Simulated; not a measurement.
# STi2, r2SCAN +U: a self-consistent calculation at fixed positions

Program: an electronic-structure code (development build), plane waves with its own PAW datasets. The cell is a known structure type with other elements put in, at an estimated volume. It was generated, and needn't be a real material.

## Input

Lengths are in Å, energies in eV and positions fractional. Keys for the starting density, mixing and convergence are left out.

```yaml
crystal:
  lattice:
    - [0.0, 2.99348, 2.99348]
    - [2.99348, 0.0, 2.99348]
    - [2.99348, 2.99348, 0.0]
  atoms:
    - { symbol: S, position: [0.0, 0.0, 0.0] }
    - { symbol: Ti, position: [0.25, 0.25, 0.25] }
    - { symbol: Ti, position: [0.75, 0.75, 0.75] }
kpoints:
  mp_grid: { grid: [5, 5, 5], shift: [0.0, 0.0, 0.0] }
magnetization:
  spin_polarized: false
scf:
  occupations: { method: fermi_dirac, width: 0.0149 }
  lower_state_search: "off"
hamiltonian:
  pseudopotentials: { kind: paw }
  xc: r2scan
  hubbard:
    projectors: all-electron-ortho-atomic
    sites: [{ species: Ti, l: d, u_eff: 1.98 }]
basis:
  ecutwfc: 500
```

## Result

- Free energy: -5912.8604 eV per cell, -1970.9535 eV per atom (its zero depends on the PAW datasets)
- Energy extrapolated to zero smearing: -5912.8581 eV per cell
- Valence electrons: 30
- k-points at the start of the run: 10
- Spin: not polarised

Electrons near each atom are the smooth valence density's integral over a sphere (radii in Å: S 1.32, Ti 1.40). The spheres may overlap, only waves up to 11 Å⁻¹ are summed, and the values aren't ionic charges.

| Atom | Electrons |
|---|---|
| S 1 | 5.59 |
| Ti 2 | 10.86 |
| Ti 3 | 10.86 |

Eigenvalues of the Hubbard occupation matrices (for one spin):

- Ti 2 3d: 0.17 0.17 0.17 0.53 0.53
- Ti 3 3d: 0.17 0.17 0.17 0.53 0.53

Long-wave Fourier components of the smooth valence density, as its integral over the cell times exp(-iG·r), in electrons:

| h k l | d, Å | Re | Im |
|---|---|---|---|
| 0 0 1 | 3.457 | 3.18 | 0.00 |
| 0 1 0 | 3.457 | 3.18 | 0.00 |
| 1 0 0 | 3.457 | 3.18 | 0.00 |
| 1 1 1 | 3.457 | 3.18 | 0.00 |
| 0 1 1 | 2.994 | -12.0 | 0.00 |
| 1 0 1 | 2.994 | -12.0 | 0.00 |
| 1 1 0 | 2.994 | -12.0 | 0.00 |
| 0 1 -1 | 2.117 | 11.4 | 0.00 |
| 1 0 -1 | 2.117 | 11.4 | 0.00 |
| 1 1 2 | 2.117 | 11.4 | 0.00 |
| 1 2 1 | 2.117 | 11.4 | 0.00 |
| 1 -1 0 | 2.117 | 11.4 | 0.00 |
| 2 1 1 | 2.117 | 11.4 | 0.00 |
| 0 1 2 | 1.805 | 0.34 | 0.00 |

This state isn't known to be the ground state.
